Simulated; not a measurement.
# F6MoNa, r2SCAN +U with spin-orbit coupling: a self-consistent calculation at fixed positions

Program: an electronic-structure code (development build), plane waves with its own PAW datasets. The cell matches entry 1535938 of the Crystallography Open Database, at 1.043 times its volume per atom.

## Input

Lengths are in Å, energies in eV and positions fractional. Keys for the starting density, mixing and convergence are left out.

```yaml
crystal:
  lattice:
    - [0.0, 4.155173, 4.155173]
    - [4.155173, 0.0, 4.155173]
    - [4.155173, 4.155173, 0.0]
  atoms:
    - { symbol: F, position: [0.788, 0.212, 0.212] }
    - { symbol: F, position: [0.212, 0.788, 0.212] }
    - { symbol: F, position: [0.212, 0.788, 0.788] }
    - { symbol: F, position: [0.788, 0.212, 0.788] }
    - { symbol: F, position: [0.212, 0.212, 0.788] }
    - { symbol: F, position: [0.788, 0.788, 0.212] }
    - { symbol: Mo, position: [0.0, 0.0, 0.0], spin: 2, spin_axis: [0.70711, 0.70711, 0.0] }
    - { symbol: Na, position: [0.5, 0.5, 0.5] }
kpoints:
  mp_grid: { grid: [4, 4, 4], shift: [0.0, 0.0, 0.0] }
magnetization:
  noncollinear: true
  spin_orbit: true
scf:
  occupations: { method: fermi_dirac, width: 0.0275 }
hamiltonian:
  pseudopotentials: { kind: paw_fr }
  xc: r2scan
  hubbard:
    projectors: all-electron-ortho-atomic
    sites: [{ species: Mo, l: d, u_eff: 3.16 }]
basis:
  ecutwfc: 500
```

## Result

- Free energy: -11309.0736 eV per cell, -1413.6342 eV per atom (its zero depends on the PAW datasets)
- Energy extrapolated to zero smearing: -11309.0736 eV per cell
- Valence electrons: 65
- k-points at the start of the run: 18
- Spin: spinor wavefunctions
- Total spin moment of the cell: about (0.7, 0.7, 0.0) μB

Electrons near each atom are the smooth valence density's integral over a sphere (radii in Å: F 0.96, Mo 1.40, Na 1.40). The spheres may overlap, only waves up to 11 Å⁻¹ are summed, and the values aren't ionic charges. The spin moments are the program's own, under a smooth weight round each atom that overlaps its neighbours', so an atom can show some of a neighbour's spin and they needn't add up to the total.

| Atom | Electrons | Spin moment (x, y, z), μB |
|---|---|---|
| F 1 | 6.87 | 0.06, 0.07, 0.00 |
| F 2 | 6.87 | 0.07, 0.06, 0.00 |
| F 3 | 6.87 | 0.06, 0.07, 0.00 |
| F 4 | 6.87 | 0.07, 0.06, 0.00 |
| F 5 | 6.87 | 0.11, 0.11, 0.00 |
| F 6 | 6.87 | 0.11, 0.11, 0.00 |
| Mo 7 | 15.58 | 0.48, 0.48, 0.00 |
| Na 8 | 8.22 | 0.00, 0.00, 0.00 |

Eigenvalues of the Hubbard occupation matrices (spin and orbital together):

- Mo 7 4d: 0.23 0.26 0.27 0.28 0.28 0.33 0.33 0.34 0.34 0.95

Long-wave Fourier components of the smooth valence density, as its integral over the cell times exp(-iG·r), in electrons:

| h k l | d, Å | Re | Im |
|---|---|---|---|
| 0 0 1 | 4.798 | 11.8 | 0.00 |
| 0 1 0 | 4.798 | 11.8 | 0.00 |
| 1 0 0 | 4.798 | 11.8 | 0.00 |
| 1 1 1 | 4.798 | 11.8 | 0.00 |
| 0 1 1 | 4.155 | 30.8 | 0.00 |
| 1 0 1 | 4.155 | 30.8 | 0.00 |
| 1 1 0 | 4.155 | 30.7 | 0.00 |
| 0 1 -1 | 2.938 | 5.42 | 0.00 |
| 1 0 -1 | 2.938 | 5.42 | 0.00 |
| 1 1 2 | 2.938 | 5.58 | 0.00 |
| 1 2 1 | 2.938 | 5.42 | 0.00 |
| 1 -1 0 | 2.938 | 5.36 | 0.00 |
| 2 1 1 | 2.938 | 5.42 | 0.00 |
| 0 1 2 | 2.506 | -1.74 | 0.00 |

This state isn't known to be the ground state.
